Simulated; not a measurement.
# Pt4Zr4Ge4, LDA with spin-orbit coupling: a self-consistent calculation at fixed positions

Program: an electronic-structure code (development build), plane waves with its own PAW datasets. The cell is strained, with displaced atoms. It was generated, and needn't be a real material.

## Input

Lengths are in Å, energies in eV and positions fractional. Keys for the starting density, mixing and convergence are left out.

```yaml
crystal:
  lattice:
    - [6.79814, 0.058204, -0.114223]
    - [0.03475, 4.016436, -0.010114]
    - [-0.131493, -0.019501, 7.630665]
  atoms:
    - { symbol: Pt, position: [0.166404, 0.260755, 0.070437] }
    - { symbol: Pt, position: [0.366561, 0.79285, 0.562204] }
    - { symbol: Pt, position: [0.645562, 0.202687, 0.441626] }
    - { symbol: Pt, position: [0.845657, 0.671424, 0.970926] }
    - { symbol: Zr, position: [0.026098, 0.181464, 0.663093] }
    - { symbol: Zr, position: [0.440692, 0.732137, 0.192212] }
    - { symbol: Zr, position: [0.535668, 0.249463, 0.830417] }
    - { symbol: Zr, position: [0.961265, 0.709094, 0.293207] }
    - { symbol: Ge, position: [0.24858, 0.200148, 0.337423] }
    - { symbol: Ge, position: [0.207857, 0.757866, 0.87229] }
    - { symbol: Ge, position: [0.764847, 0.269579, 0.119827] }
    - { symbol: Ge, position: [0.702669, 0.685668, 0.626495] }
kpoints:
  mp_grid: { grid: [3, 5, 3], shift: [0.5, 0.0, 0.5] }
magnetization:
  noncollinear: true
  spin_orbit: true
scf:
  occupations: { method: fermi_dirac }
hamiltonian:
  pseudopotentials: { kind: paw_fr }
  xc: lda
basis:
  ecutwfc: 420
```

## Result

- Free energy: -82296.9032 eV per cell, -6858.0753 eV per atom (its zero depends on the PAW datasets)
- Energy extrapolated to zero smearing: -82296.8154 eV per cell
- Valence electrons: 176
- k-points at the start of the run: 23
- Spin: spinor wavefunctions, with every site's spin moment under 0.01 μB

Electrons near each atom are the smooth valence density's integral over a sphere (radii in Å: Pt 1.40, Zr 1.40, Ge 1.40). The spheres may overlap, only waves up to 11 Å⁻¹ are summed, and the values aren't ionic charges.

| Atom | Electrons |
|---|---|
| Pt 1 | 17.52 |
| Pt 2 | 17.21 |
| Pt 3 | 17.18 |
| Pt 4 | 17.50 |
| Zr 5 | 9.98 |
| Zr 6 | 10.16 |
| Zr 7 | 10.06 |
| Zr 8 | 10.20 |
| Ge 9 | 13.94 |
| Ge 10 | 13.36 |
| Ge 11 | 13.97 |
| Ge 12 | 13.53 |

Long-wave Fourier components of the smooth valence density, as the integral over the cell of the density times exp(-iG·r), in electrons:

| h k l | d, Å | Re | Im |
|---|---|---|---|
| 0 0 1 | 7.627 | 3.63 | -6.88 |
| 1 0 0 | 6.794 | -2.03 | -0.70 |
| 1 0 -1 | 5.161 | 26.7 | 2.58 |
| 1 0 1 | 4.990 | 21.0 | -5.46 |
| 0 1 0 | 4.016 | -1.13 | -1.33 |
| 0 0 2 | 3.814 | 15.0 | -8.53 |
| 0 1 -1 | 3.560 | 8.00 | -1.50 |
| 0 1 1 | 3.547 | -35.5 | -1.93 |
| 1 1 0 | 3.483 | -3.68 | -14.5 |
| 1 -1 0 | 3.432 | -6.27 | -12.0 |
| 2 0 0 | 3.397 | -29.4 | -5.50 |
| 1 0 -2 | 3.375 | -11.9 | 9.65 |
| 1 0 2 | 3.278 | 9.04 | 8.51 |
| 1 1 -1 | 3.195 | -9.97 | -2.60 |

This state isn't known to be the ground state.
